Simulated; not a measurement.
# PtH6Ca, PBE: a self-consistent calculation at fixed positions

Program: an electronic-structure code (development build), plane waves with its own PAW datasets. The cell is a known structure type with other elements put in, then strained and with its atoms displaced. It was generated, and needn't be a real material.

## Input

Lengths are in Å, energies in eV and positions fractional. Keys for the starting density, mixing and convergence are left out.

```yaml
crystal:
  lattice:
    - [4.818628, 0.003655, 0.0055]
    - [-2.406148, 4.146918, -0.000952]
    - [-2.403088, 1.383039, 4.520078]
  atoms:
    - { symbol: Pt, position: [0.966477, 0.996993, 0.991554] }
    - { symbol: H, position: [0.252289, 0.082049, 0.795202] }
    - { symbol: H, position: [0.895388, 0.339249, 0.777097] }
    - { symbol: H, position: [0.643037, 0.736885, 0.841583] }
    - { symbol: H, position: [0.792227, 0.934612, 0.219869] }
    - { symbol: H, position: [0.062329, 0.599252, 0.178385] }
    - { symbol: H, position: [0.349538, 0.21522, 0.204331] }
    - { symbol: Ca, position: [0.586936, 0.527978, 0.505647] }
kpoints:
  mp_grid: { grid: [5, 5, 4], shift: [0.0, 0.0, 0.0] }
magnetization:
  spin_polarized: false
scf:
  occupations: { method: fermi_dirac }
  lower_state_search: "off"
hamiltonian:
  pseudopotentials: { kind: paw }
  xc: pbe
basis:
  ecutwfc: 420
```

## Result

- Free energy: -14436.2102 eV per cell, -1804.5263 eV per atom (its zero depends on the PAW datasets)
- Energy extrapolated to zero smearing: -14436.2102 eV per cell
- Valence electrons: 34
- k-points at the start of the run: 51
- Spin: not polarised

Electrons near each atom are the smooth valence density's integral over a sphere (radii in Å: Pt 1.40, H 0.66, Ca 1.40). The spheres may overlap, only waves up to 11 Å⁻¹ are summed, and the values aren't ionic charges.

| Atom | Electrons |
|---|---|
| Pt 1 | 17.36 |
| H 2 | 0.62 |
| H 3 | 0.77 |
| H 4 | 0.76 |
| H 5 | 0.75 |
| H 6 | 0.60 |
| H 7 | 0.68 |
| Ca 8 | 8.48 |

Long-wave Fourier components of the smooth valence density, as its integral over the cell times exp(-iG·r), in electrons:

| h k l | d, Å | Re | Im |
|---|---|---|---|
| 0 0 1 | 4.522 | 8.60 | 0.96 |
| 1 0 0 | 3.988 | 7.81 | 6.45 |
| 1 -1 -1 | 3.979 | 7.12 | 4.19 |
| 0 1 0 | 3.966 | 7.09 | 1.13 |
| 1 -1 0 | 3.551 | 18.5 | -0.04 |
| 1 0 -1 | 3.548 | 18.1 | -0.90 |
| 0 1 1 | 3.541 | 18.8 | -0.27 |
| 1 0 1 | 2.634 | 12.8 | -0.38 |
| 1 -1 -2 | 2.628 | 14.0 | -1.02 |
| 0 1 -1 | 2.625 | 13.9 | -0.72 |
| 2 -1 -1 | 2.409 | 9.03 | -0.46 |
| 1 1 0 | 2.400 | 9.99 | -1.29 |
| 1 -2 -1 | 2.397 | 11.3 | 0.63 |
| 1 -1 1 | 2.275 | 3.52 | 3.41 |

This state isn't known to be the ground state.
